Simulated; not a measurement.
# C2Ag2Br2O2, a composed functional: a self-consistent calculation at fixed positions

Program: an electronic-structure code (development build), plane waves with its own PAW datasets. The cell is a known structure type with other elements put in, at an estimated volume. It was generated, and needn't be a real material.

## Input

Lengths are in Å, energies in eV and positions fractional. Keys for the starting density, mixing and convergence are left out.

```yaml
crystal:
  lattice:
    - [3.628918, 0.0, 0.0]
    - [0.0, 3.628918, 0.0]
    - [0.0, 0.0, 10.090962]
  atoms:
    - { symbol: C, position: [0.25, 0.25, 0.8912] }
    - { symbol: C, position: [0.75, 0.75, 0.1088] }
    - { symbol: Ag, position: [0.25, 0.25, 0.3447] }
    - { symbol: Ag, position: [0.75, 0.75, 0.6553] }
    - { symbol: Br, position: [0.25, 0.25, 0.596] }
    - { symbol: Br, position: [0.75, 0.75, 0.404] }
    - { symbol: O, position: [0.75, 0.25, 0.0] }
    - { symbol: O, position: [0.25, 0.75, 0.0] }
kpoints:
  mp_grid: { grid: [5, 5, 2], shift: [0.0, 0.0, 0.0] }
magnetization:
  spin_polarized: false
scf:
  occupations: { method: fermi_dirac }
  lower_state_search: "off"
hamiltonian:
  pseudopotentials: { kind: paw }
  xc: { exchange: { b88: 0.33, pbe: 0.67 }, correlation: pbe }
basis:
  ecutwfc: 420
```

## Result

- Free energy: -22388.0451 eV per cell, -2798.5056 eV per atom (its zero depends on the PAW datasets)
- Energy extrapolated to zero smearing: -22388.0293 eV per cell
- Valence electrons: 72
- k-points at the start of the run: 12
- Spin: not polarised

Electrons near each atom are the smooth valence density's integral over a sphere (radii in Å: C 1.06, Ag 1.40, Br 1.40, O 0.95). The spheres may overlap, only waves up to 11 Å⁻¹ are summed, and the values aren't ionic charges.

| Atom | Electrons |
|---|---|
| C 1 | 2.87 |
| C 2 | 2.87 |
| Ag 3 | 18.12 |
| Ag 4 | 18.12 |
| Br 5 | 6.33 |
| Br 6 | 6.33 |
| O 7 | 5.29 |
| O 8 | 5.29 |

Long-wave Fourier components of the smooth valence density, as its integral over the cell times exp(-iG·r), in electrons:

| h k l | d, Å | Re | Im |
|---|---|---|---|
| 0 0 1 | 10.091 | -13.5 | 0.00 |
| 0 0 2 | 5.045 | 3.62 | 0.00 |
| 0 1 1 | 3.415 | -15.7 | 0.00 |
| 0 1 -1 | 3.415 | 15.7 | 0.00 |
| 1 0 1 | 3.415 | -15.7 | 0.00 |
| 1 0 -1 | 3.415 | 15.7 | 0.00 |
| 0 0 3 | 3.364 | 35.3 | 0.00 |
| 0 1 2 | 2.946 | 22.0 | 0.00 |
| 0 1 -2 | 2.946 | -22.0 | 0.00 |
| 1 0 2 | 2.946 | 22.0 | 0.00 |
| 1 0 -2 | 2.946 | -22.0 | 0.00 |
| 1 1 0 | 2.566 | -22.0 | 0.00 |
| 1 -1 0 | 2.566 | 22.0 | 0.00 |
| 0 0 4 | 2.523 | -14.4 | 0.00 |

This state isn't known to be the ground state.
